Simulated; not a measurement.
# La6Ge10, LDA: a self-consistent calculation at fixed positions

Program: an electronic-structure code (development build), plane waves with its own PAW datasets. The cell is a known structure type with other elements put in, at an estimated volume. It was generated, and needn't be a real material.

## Input

Lengths are in Å, energies in eV and positions fractional. Keys for the starting density, mixing and convergence are left out.

```yaml
crystal:
  lattice:
    - [7.099965, 0.0, 0.0]
    - [-3.549982, 6.148753, 0.0]
    - [0.0, 0.0, 8.70704]
  atoms:
    - { symbol: La, position: [0.3313, 0.0, 0.0] }
    - { symbol: La, position: [0.6687, 0.6687, 0.5] }
    - { symbol: La, position: [0.0, 0.3313, 0.0] }
    - { symbol: La, position: [0.3313, 0.0, 0.5] }
    - { symbol: La, position: [0.6687, 0.6687, 0.0] }
    - { symbol: La, position: [0.0, 0.3313, 0.5] }
    - { symbol: Ge, position: [0.3946, 0.3318, 0.25] }
    - { symbol: Ge, position: [0.9372, 0.6054, 0.25] }
    - { symbol: Ge, position: [0.6682, 0.0628, 0.25] }
    - { symbol: Ge, position: [0.3318, 0.3946, 0.75] }
    - { symbol: Ge, position: [0.6054, 0.9372, 0.75] }
    - { symbol: Ge, position: [0.0628, 0.6682, 0.75] }
    - { symbol: Ge, position: [0.3333, 0.6667, 0.25] }
    - { symbol: Ge, position: [0.6667, 0.3333, 0.75] }
    - { symbol: Ge, position: [0.0, 0.0, 0.25] }
    - { symbol: Ge, position: [0.0, 0.0, 0.75] }
kpoints:
  mp_grid: { grid: [3, 3, 2], shift: [0.0, 0.0, 0.0] }
magnetization:
  spin_polarized: false
scf:
  occupations: { method: fermi_dirac }
  lower_state_search: "off"
hamiltonian:
  pseudopotentials: { kind: paw }
  xc: lda
basis:
  ecutwfc: 420
```

## Result

- Free energy: -78626.9218 eV per cell, -4914.1826 eV per atom (its zero depends on the PAW datasets)
- Energy extrapolated to zero smearing: -78626.8352 eV per cell
- Valence electrons: 206
- k-points at the start of the run: 8
- Spin: not polarised

Electrons near each atom are the smooth valence density's integral over a sphere (radii in Å: La 1.40, Ge 1.40). The spheres may overlap, only waves up to 11 Å⁻¹ are summed, and the values aren't ionic charges.

| Atom | Electrons |
|---|---|
| La 1 | 8.29 |
| La 2 | 8.29 |
| La 3 | 8.29 |
| La 4 | 8.29 |
| La 5 | 8.29 |
| La 6 | 8.29 |
| Ge 7 | 13.01 |
| Ge 8 | 13.01 |
| Ge 9 | 13.01 |
| Ge 10 | 13.01 |
| Ge 11 | 13.01 |
| Ge 12 | 13.01 |
| Ge 13 | 13.12 |
| Ge 14 | 13.12 |
| Ge 15 | 13.06 |
| Ge 16 | 13.06 |

Long-wave Fourier components of the smooth valence density, as its integral over the cell times exp(-iG·r), in electrons:

| h k l | d, Å | Re | Im |
|---|---|---|---|
| 0 1 0 | 6.149 | 3.95 | 0.00 |
| 1 0 0 | 6.149 | 3.95 | 0.00 |
| 1 -1 0 | 6.149 | 3.93 | 0.00 |
| 0 1 1 | 5.023 | 5.40 | 0.00 |
| 0 1 -1 | 5.023 | -5.40 | 0.00 |
| 1 0 1 | 5.023 | -5.40 | 0.00 |
| 1 0 -1 | 5.023 | 5.40 | 0.00 |
| 1 -1 1 | 5.023 | 5.39 | 0.00 |
| 1 -1 -1 | 5.023 | -5.39 | 0.00 |
| 0 0 2 | 4.354 | -75.7 | 0.00 |
| 0 1 2 | 3.553 | -2.77 | 0.00 |
| 0 1 -2 | 3.553 | -2.77 | 0.00 |
| 1 0 2 | 3.553 | -2.77 | 0.00 |
| 1 0 -2 | 3.553 | -2.77 | 0.00 |

This state isn't known to be the ground state.
